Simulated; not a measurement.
# S2Cu, r2SCANh: a self-consistent calculation at fixed positions

Program: an electronic-structure code (development build), plane waves with its own PAW datasets. The cell is a known structure type with other elements put in, at an estimated volume. It was generated, and needn't be a real material.

## Input

Lengths are in Å, energies in eV and positions fractional. Keys for the starting density, mixing and convergence are left out.

```yaml
crystal:
  lattice:
    - [1.66769745, 2.88853349, 0.0]
    - [-1.66769745, 2.88853349, 0.0]
    - [0.0, 0.0, 4.98084393]
  atoms:
    - { symbol: S, position: [0.6667, 0.6666, 0.2729], spin: 0.0 }
    - { symbol: S, position: [0.3333, 0.3334, 0.7271], spin: 0.0 }
    - { symbol: Cu, position: [0.0, 0.0, 0.0], spin: 1.0 }
kpoints:
  mp_grid: { grid: [4, 4, 2], shift: [0, 0, 0] }
magnetization:
  spin_polarized: true
scf:
  occupations: { method: gaussian, width: 0.0155 }
hamiltonian:
  pseudopotentials: { kind: paw }
  xc: r2scanh
basis:
  ecutwfc: 500
```

## Result

The hybrid ran on the mesh above. Its free energy and density were then corrected to a 6×6×4 mesh, by adding the change that an r2SCAN run showed between the two meshes.

- Free energy: -8440.8519 eV per cell, -2813.6173 eV per atom (its zero depends on the PAW datasets)
- Valence electrons: 31
- k-points at the start of the run: 14
- Spin: collinear
- Total spin moment of the cell: about 0.4 μB

Electrons near each atom are the smooth valence density's integral over a sphere (radii in Å: S 1.32, Cu 1.40). The spheres may overlap, only waves up to 11 Å⁻¹ are summed, and the values aren't ionic charges. The spin moments are the program's own, from other spheres that don't overlap.

| Atom | Electrons | Spin moment, μB |
|---|---|---|
| S 1 | 5.18 | 0.07 |
| S 2 | 5.18 | 0.07 |
| Cu 3 | 18.94 | 0.11 |

Long-wave Fourier components of the smooth valence density, as the integral over the cell of the density times exp(-iG·r), in electrons:

| h k l | d, Å | Re | Im |
|---|---|---|---|
| 0 0 1 | 4.981 | 15.7 | 0.00 |
| 0 1 0 | 2.889 | 11.9 | 0.00 |
| 1 0 0 | 2.889 | 11.9 | 0.00 |
| 1 1 0 | 2.889 | 11.9 | 0.00 |
| 0 1 1 | 2.499 | 16.4 | 0.00 |
| 0 1 -1 | 2.499 | 10.5 | 0.00 |
| 1 0 1 | 2.499 | 16.4 | 0.00 |
| 1 0 -1 | 2.499 | 10.5 | 0.00 |
| 1 1 1 | 2.499 | 10.5 | 0.00 |
| 1 1 -1 | 2.499 | 16.4 | 0.00 |
| 0 0 2 | 2.490 | 9.85 | 0.00 |
| 0 1 2 | 1.886 | 11.1 | 0.00 |
| 0 1 -2 | 1.886 | 11.6 | 0.00 |
| 1 0 2 | 1.886 | 11.1 | 0.00 |

This state isn't known to be the ground state. The atoms' spin moments are those before the correction to the finer mesh.
